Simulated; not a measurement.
# O8K4As4, r2SCAN: a self-consistent calculation at fixed positions

Program: an electronic-structure code (development build), plane waves with its own PAW datasets. The cell matches entry 7222740 of the Crystallography Open Database, at 1.028 times its volume per atom.

## Input

Lengths are in Å, energies in eV and positions fractional. Keys for the starting density, mixing and convergence are left out.

```yaml
crystal:
  lattice:
    - [7.217247, 0.0, 0.0]
    - [0.0, 7.549382, 0.0]
    - [0.0, 0.0, 5.441723]
  atoms:
    - { symbol: O, position: [0.2826, 0.0573, 0.25] }
    - { symbol: O, position: [0.7174, 0.9427, 0.75] }
    - { symbol: O, position: [0.2826, 0.4427, 0.75] }
    - { symbol: O, position: [0.7174, 0.5573, 0.25] }
    - { symbol: K, position: [0.3654, 0.4028, 0.25] }
    - { symbol: K, position: [0.6346, 0.5972, 0.75] }
    - { symbol: K, position: [0.3654, 0.0972, 0.75] }
    - { symbol: K, position: [0.6346, 0.9028, 0.25] }
    - { symbol: O, position: [0.2623, 0.75, 0.0] }
    - { symbol: O, position: [0.7377, 0.25, 0.5] }
    - { symbol: O, position: [0.7377, 0.25, 0.0] }
    - { symbol: O, position: [0.2623, 0.75, 0.5] }
    - { symbol: As, position: [0.14339, 0.87423, 0.25] }
    - { symbol: As, position: [0.85661, 0.12577, 0.75] }
    - { symbol: As, position: [0.14339, 0.62577, 0.75] }
    - { symbol: As, position: [0.85661, 0.37423, 0.25] }
kpoints:
  mp_grid: { grid: [3, 3, 4], shift: [0.5, 0.5, 0.0] }
magnetization:
  spin_polarized: false
scf:
  occupations: { method: methfessel_paxton, width: 0.0206 }
  lower_state_search: "off"
hamiltonian:
  pseudopotentials: { kind: paw }
  xc: r2scan
basis:
  ecutwfc: 500
```

## Result

- Free energy: -30182.7259 eV per cell, -1886.4204 eV per atom (its zero depends on the PAW datasets)
- Energy extrapolated to zero smearing: -30182.7259 eV per cell
- Valence electrons: 144
- k-points at the start of the run: 12
- Spin: not polarised

Electrons near each atom are the smooth valence density's integral over a sphere (radii in Å: O 0.95, K 1.40, As 1.40). The spheres may overlap, only waves up to 11 Å⁻¹ are summed, and the values aren't ionic charges.

| Atom | Electrons |
|---|---|
| O 1 | 5.75 |
| O 2 | 5.75 |
| O 3 | 5.75 |
| O 4 | 5.75 |
| K 5 | 7.85 |
| K 6 | 7.85 |
| K 7 | 7.85 |
| K 8 | 7.85 |
| O 9 | 5.75 |
| O 10 | 5.75 |
| O 11 | 5.75 |
| O 12 | 5.75 |
| As 13 | 15.09 |
| As 14 | 15.09 |
| As 15 | 15.09 |
| As 16 | 15.09 |

Long-wave Fourier components of the smooth valence density, as its integral over the cell times exp(-iG·r), in electrons:

| h k l | d, Å | Re | Im |
|---|---|---|---|
| 1 0 0 | 7.217 | 6.54 | 0.00 |
| 1 1 0 | 5.217 | 30.1 | 0.00 |
| 1 -1 0 | 5.217 | -30.1 | 0.00 |
| 0 2 0 | 3.775 | 3.02 | 0.00 |
| 1 1 1 | 3.766 | -28.6 | 0.00 |
| 1 1 -1 | 3.766 | 28.6 | 0.00 |
| 1 -1 1 | 3.766 | -28.6 | 0.00 |
| 1 -1 -1 | 3.766 | 28.6 | 0.00 |
| 2 0 0 | 3.609 | -50.4 | 0.00 |
| 1 2 0 | 3.345 | -6.99 | 0.00 |
| 1 -2 0 | 3.345 | -6.99 | 0.00 |
| 2 1 0 | 3.256 | 40.6 | 0.00 |
| 2 -1 0 | 3.256 | -40.6 | 0.00 |
| 0 2 1 | 3.102 | 47.7 | 0.00 |

This state isn't known to be the ground state.
